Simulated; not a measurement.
# Y2Ag2Se2F2, B3LYP5: a self-consistent calculation at fixed positions

Program: an electronic-structure code (development build), plane waves with its own PAW datasets. The cell is a known structure type with other elements put in, at an estimated volume. It was generated, and needn't be a real material.

## Input

Lengths are in Å, energies in eV and positions fractional. Keys for the starting density, mixing and convergence are left out.

```yaml
crystal:
  lattice:
    - [4.088905, 0.0, 0.0]
    - [0.0, 4.088905, 0.0]
    - [0.0, 0.0, 9.073255]
  atoms:
    - { symbol: "Y", position: [0.25, 0.25, 0.34758] }
    - { symbol: "Y", position: [0.75, 0.75, 0.65242] }
    - { symbol: Ag, position: [0.75, 0.25, 0.0] }
    - { symbol: Ag, position: [0.25, 0.75, 0.0] }
    - { symbol: Se, position: [0.75, 0.75, 0.1968] }
    - { symbol: Se, position: [0.25, 0.25, 0.8032] }
    - { symbol: F, position: [0.75, 0.25, 0.5] }
    - { symbol: F, position: [0.25, 0.75, 0.5] }
kpoints:
  mp_grid: { grid: [3, 3, 1], shift: [0, 0, 0] }
magnetization:
  spin_polarized: false
scf:
  occupations: { method: fermi_dirac, width: 0.094 }
hamiltonian:
  pseudopotentials: { kind: paw }
  xc: b3lyp5
basis:
  ecutwfc: 420
```

## Result

The hybrid ran on the mesh above. Its free energy and density were then corrected to a 5×5×2 mesh, by adding the change that a BLYP run showed between the two meshes.

- Free energy: -35488.4560 eV per cell, -4436.0570 eV per atom (its zero depends on the PAW datasets)
- Valence electrons: 106
- k-points at the start of the run: 3
- Spin: not polarised

Electrons near each atom are the smooth valence density's integral over a sphere (radii in Å: Y 1.40, Ag 1.40, Se 1.40, F 0.96). The spheres may overlap, only waves up to 11 Å⁻¹ are summed, and the values aren't ionic charges.

| Atom | Electrons |
|---|---|
| Y 1 | 8.68 |
| Y 2 | 8.68 |
| Ag 3 | 18.15 |
| Ag 4 | 18.15 |
| Se 5 | 15.14 |
| Se 6 | 15.14 |
| F 7 | 6.76 |
| F 8 | 6.76 |

Long-wave Fourier components of the smooth valence density, as its integral over the cell times exp(-iG·r), in electrons:

| h k l | d, Å | Re | Im |
|---|---|---|---|
| 0 0 1 | 9.073 | 21.3 | 0.00 |
| 0 0 2 | 4.537 | 17.9 | 0.00 |
| 0 1 1 | 3.728 | 12.9 | 0.00 |
| 0 1 -1 | 3.728 | -12.9 | 0.00 |
| 1 0 1 | 3.728 | 12.9 | 0.00 |
| 1 0 -1 | 3.728 | -12.9 | 0.00 |
| 0 1 2 | 3.037 | 23.4 | 0.00 |
| 0 1 -2 | 3.037 | -23.4 | 0.00 |
| 1 0 2 | 3.037 | 23.4 | 0.00 |
| 1 0 -2 | 3.037 | -23.4 | 0.00 |
| 0 0 3 | 3.024 | 6.11 | 0.00 |
| 1 1 0 | 2.891 | 4.08 | 0.00 |
| 1 -1 0 | 2.891 | -4.08 | 0.00 |
| 1 1 1 | 2.755 | 11.9 | 0.00 |

This state isn't known to be the ground state.
